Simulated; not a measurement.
# Y4As4, PBE: a self-consistent calculation at fixed positions

Program: an electronic-structure code (development build), plane waves with its own PAW datasets. The cell is strained, with displaced atoms. It was generated, and needn't be a real material.

## Input

Lengths are in Å, energies in eV and positions fractional. Keys for the starting density, mixing and convergence are left out.

```yaml
crystal:
  lattice:
    - [-2.866991, 2.880883, 5.779555]
    - [2.937736, -3.032151, 5.890561]
    - [2.938964, 2.993117, -0.020131]
  atoms:
    - { symbol: "Y", position: [0.254624, 0.27296, 0.973847] }
    - { symbol: "Y", position: [0.26075, 0.743642, 0.506432] }
    - { symbol: "Y", position: [0.753007, 0.256439, 0.506089] }
    - { symbol: "Y", position: [0.752843, 0.748882, 0.000394] }
    - { symbol: As, position: [0.009057, 0.000894, 0.971338] }
    - { symbol: As, position: [0.981941, 0.493977, 0.474253] }
    - { symbol: As, position: [0.481471, 0.019947, 0.519085] }
    - { symbol: As, position: [0.49359, 0.507617, 0.968687] }
kpoints:
  mp_grid: { grid: [3, 3, 4], shift: [0.0, 0.0, 0.0] }
magnetization:
  spin_polarized: false
scf:
  occupations: { method: fermi_dirac }
  lower_state_search: "off"
hamiltonian:
  pseudopotentials: { kind: paw }
  xc: pbe
basis:
  ecutwfc: 420
```

## Result

- Free energy: -34831.2046 eV per cell, -4353.9006 eV per atom (its zero depends on the PAW datasets)
- Energy extrapolated to zero smearing: -34831.1897 eV per cell
- Valence electrons: 104
- k-points at the start of the run: 19
- Spin: not polarised

Electrons near each atom are the smooth valence density's integral over a sphere (radii in Å: Y 1.40, As 1.40). The spheres may overlap, only waves up to 11 Å⁻¹ are summed, and the values aren't ionic charges.

| Atom | Electrons |
|---|---|
| Y 1 | 8.87 |
| Y 2 | 8.84 |
| Y 3 | 8.85 |
| Y 4 | 8.79 |
| As 5 | 14.17 |
| As 6 | 14.27 |
| As 7 | 14.20 |
| As 8 | 14.30 |

Long-wave Fourier components of the smooth valence density, as its integral over the cell times exp(-iG·r), in electrons:

| h k l | d, Å | Re | Im |
|---|---|---|---|
| 0 1 0 | 6.840 | -2.16 | -1.59 |
| 1 0 0 | 6.670 | -0.54 | -1.37 |
| 1 1 0 | 5.833 | 0.24 | -2.01 |
| 0 0 1 | 4.194 | -0.28 | 5.81 |
| 1 -1 0 | 4.141 | 0.31 | -2.12 |
| 0 1 -1 | 3.608 | -1.42 | -0.39 |
| 1 0 1 | 3.565 | 1.92 | -4.39 |
| 1 2 0 | 3.557 | 1.12 | 3.24 |
| 0 1 1 | 3.543 | 0.65 | 5.21 |
| 1 0 -1 | 3.536 | -1.32 | 2.38 |
| 2 1 0 | 3.485 | 1.18 | -3.52 |
| 1 1 -1 | 3.420 | 19.8 | -1.68 |
| 0 2 0 | 3.420 | 19.9 | -1.44 |
| 1 1 1 | 3.390 | 19.1 | 6.46 |

This state isn't known to be the ground state.
